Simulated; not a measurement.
# Ca8F16, r2SCAN: a self-consistent calculation at fixed positions

Program: an electronic-structure code (development build), plane waves with its own PAW datasets. The cell is strained, with displaced atoms. It was generated, and needn't be a real material.

## Input

Lengths are in Å, energies in eV and positions fractional. Keys for the starting density, mixing and convergence are left out.

```yaml
crystal:
  lattice:
    - [-0.123919, 5.455201, 5.539035]
    - [5.295618, 5.357173, -0.02589]
    - [-2.735385, 5.457694, -2.710051]
  atoms:
    - { symbol: Ca, position: [0.990626, 0.990792, 0.007124] }
    - { symbol: Ca, position: [0.496082, 0.006478, 0.98351] }
    - { symbol: Ca, position: [0.478108, 0.482944, 0.049337] }
    - { symbol: Ca, position: [0.75553, 0.783673, 0.485268] }
    - { symbol: Ca, position: [0.988354, 0.514298, 0.98252] }
    - { symbol: Ca, position: [0.269415, 0.729497, 0.508968] }
    - { symbol: Ca, position: [0.217378, 0.257059, 0.521518] }
    - { symbol: Ca, position: [0.75458, 0.260342, 0.470075] }
    - { symbol: F, position: [0.205172, 0.192692, 0.82944] }
    - { symbol: F, position: [0.679398, 0.200353, 0.872439] }
    - { symbol: F, position: [0.682905, 0.673518, 0.907028] }
    - { symbol: F, position: [0.951531, 0.962593, 0.393817] }
    - { symbol: F, position: [0.182313, 0.724468, 0.88855] }
    - { symbol: F, position: [0.42734, 0.948291, 0.361057] }
    - { symbol: F, position: [0.462154, 0.406885, 0.382233] }
    - { symbol: F, position: [0.893817, 0.457935, 0.353644] }
    - { symbol: F, position: [0.558549, 0.567118, 0.631455] }
    - { symbol: F, position: [0.996911, 0.573106, 0.666396] }
    - { symbol: F, position: [0.046074, 0.051381, 0.634205] }
    - { symbol: F, position: [0.327529, 0.317781, 0.128996] }
    - { symbol: F, position: [0.565182, 0.079598, 0.656251] }
    - { symbol: F, position: [0.803149, 0.316165, 0.187479] }
    - { symbol: F, position: [0.820712, 0.807857, 0.117986] }
    - { symbol: F, position: [0.356205, 0.758839, 0.168131] }
kpoints:
  mp_grid: { grid: [3, 3, 3], shift: [0.0, 0.5, 0.5] }
magnetization:
  spin_polarized: false
scf:
  occupations: { method: fermi_dirac }
  lower_state_search: "off"
hamiltonian:
  pseudopotentials: { kind: paw }
  xc: r2scan
basis:
  ecutwfc: 500
```

## Result

- Free energy: -27578.3965 eV per cell, -1149.0999 eV per atom (its zero depends on the PAW datasets)
- Energy extrapolated to zero smearing: -27578.3965 eV per cell
- Valence electrons: 192
- k-points at the start of the run: 14
- Spin: not polarised

Electrons near each atom are the smooth valence density's integral over a sphere (radii in Å: Ca 1.40, F 0.96). The spheres may overlap, only waves up to 11 Å⁻¹ are summed, and the values aren't ionic charges.

| Atom | Electrons |
|---|---|
| Ca 1 | 8.59 |
| Ca 2 | 8.60 |
| Ca 3 | 8.89 |
| Ca 4 | 8.45 |
| Ca 5 | 8.68 |
| Ca 6 | 8.54 |
| Ca 7 | 8.64 |
| Ca 8 | 9.43 |
| F 9 | 6.80 |
| F 10 | 6.76 |
| F 11 | 6.77 |
| F 12 | 6.78 |
| F 13 | 6.79 |
| F 14 | 6.75 |
| F 15 | 6.81 |
| F 16 | 6.79 |
| F 17 | 6.75 |
| F 18 | 6.81 |
| F 19 | 6.77 |
| F 20 | 6.80 |
| F 21 | 6.79 |
| F 22 | 6.88 |
| F 23 | 6.78 |
| F 24 | 6.79 |

Long-wave Fourier components of the smooth valence density, as its integral over the cell times exp(-iG·r), in electrons:

| h k l | d, Å | Re | Im |
|---|---|---|---|
| 1 0 0 | 6.691 | -2.34 | 6.03 |
| 0 1 0 | 6.474 | -1.78 | -1.04 |
| 0 0 1 | 6.282 | -0.92 | -2.35 |
| 1 1 0 | 6.200 | 3.98 | 1.02 |
| 1 1 1 | 5.430 | -7.45 | -1.76 |
| 1 0 1 | 5.047 | 1.80 | 4.04 |
| 0 1 1 | 4.989 | -2.24 | 10.5 |
| 1 0 -1 | 4.222 | -6.89 | -6.62 |
| 0 1 -1 | 4.145 | -3.15 | -0.24 |
| 1 -1 0 | 3.882 | 2.19 | -5.99 |
| 1 1 -1 | 3.813 | -2.37 | 14.8 |
| 2 1 1 | 3.718 | 4.87 | -5.54 |
| 2 1 0 | 3.705 | -3.09 | -3.38 |
| 1 2 1 | 3.621 | -3.63 | 4.67 |

This state isn't known to be the ground state.
